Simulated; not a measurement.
# SbS4K3, r2SCAN: a self-consistent calculation at fixed positions

Program: an electronic-structure code (development build), plane waves with its own PAW datasets. The cell is a known structure type with other elements put in, then strained and with its atoms displaced. It was generated, and needn't be a real material.

## Input

Lengths are in Å, energies in eV and positions fractional. Keys for the starting density, mixing and convergence are left out.

```yaml
crystal:
  lattice:
    - [0.069971, 6.20874, 0.005528]
    - [6.292263, 0.069971, 0.023634]
    - [3.157483, 3.133827, -6.259723]
  atoms:
    - { symbol: Sb, position: [0.991504, 0.987894, 0.024735] }
    - { symbol: S, position: [0.368213, 0.375942, 0.758692] }
    - { symbol: S, position: [0.619998, 0.117138, 0.26511] }
    - { symbol: S, position: [0.860043, 0.873686, 0.751937] }
    - { symbol: S, position: [0.118924, 0.620472, 0.245318] }
    - { symbol: K, position: [0.732802, 0.246044, 0.499329] }
    - { symbol: K, position: [0.240444, 0.759124, 0.498279] }
    - { symbol: K, position: [0.499828, 0.505948, 0.99318] }
kpoints:
  mp_grid: { grid: [3, 3, 3], shift: [0.5, 0.5, 0.5] }
magnetization:
  spin_polarized: false
scf:
  occupations: { method: cold, width: 0.0475 }
  lower_state_search: "off"
hamiltonian:
  pseudopotentials: { kind: paw }
  xc: r2scan
basis:
  ecutwfc: 500
```

## Result

- Free energy: -14752.0417 eV per cell, -1844.0052 eV per atom (its zero depends on the PAW datasets)
- Energy extrapolated to zero smearing: -14752.0417 eV per cell
- Valence electrons: 66
- k-points at the start of the run: 14
- Spin: not polarised

Electrons near each atom are the smooth valence density's integral over a sphere (radii in Å: Sb 1.40, S 1.32, K 1.40). The spheres may overlap, only waves up to 11 Å⁻¹ are summed, and the values aren't ionic charges.

| Atom | Electrons |
|---|---|
| Sb 1 | 12.70 |
| S 2 | 5.21 |
| S 3 | 5.26 |
| S 4 | 5.21 |
| S 5 | 5.25 |
| K 6 | 8.06 |
| K 7 | 8.02 |
| K 8 | 8.04 |

Long-wave Fourier components of the smooth valence density, as the integral over the cell of the density times exp(-iG·r), in electrons:

| h k l | d, Å | Re | Im |
|---|---|---|---|
| 0 0 1 | 6.274 | 5.11 | -1.66 |
| 0 1 0 | 5.641 | 5.59 | 1.32 |
| 0 1 1 | 5.607 | 3.82 | -0.84 |
| 1 0 0 | 5.568 | 4.44 | 0.83 |
| 1 0 1 | 5.560 | 5.34 | -2.30 |
| 1 1 1 | 4.469 | 4.32 | -1.21 |
| 1 -1 0 | 4.370 | 4.29 | -0.72 |
| 1 1 0 | 3.651 | 26.6 | 16.1 |
| 1 1 2 | 3.629 | 27.5 | -14.6 |
| 1 -1 1 | 3.593 | 27.2 | 13.9 |
| 1 -1 -1 | 3.579 | 28.1 | -11.5 |
| 0 1 -1 | 3.495 | 2.55 | 2.97 |
| 1 0 -1 | 3.471 | 4.12 | 2.00 |
| 0 1 2 | 3.471 | 4.59 | -2.25 |

This state isn't known to be the ground state.
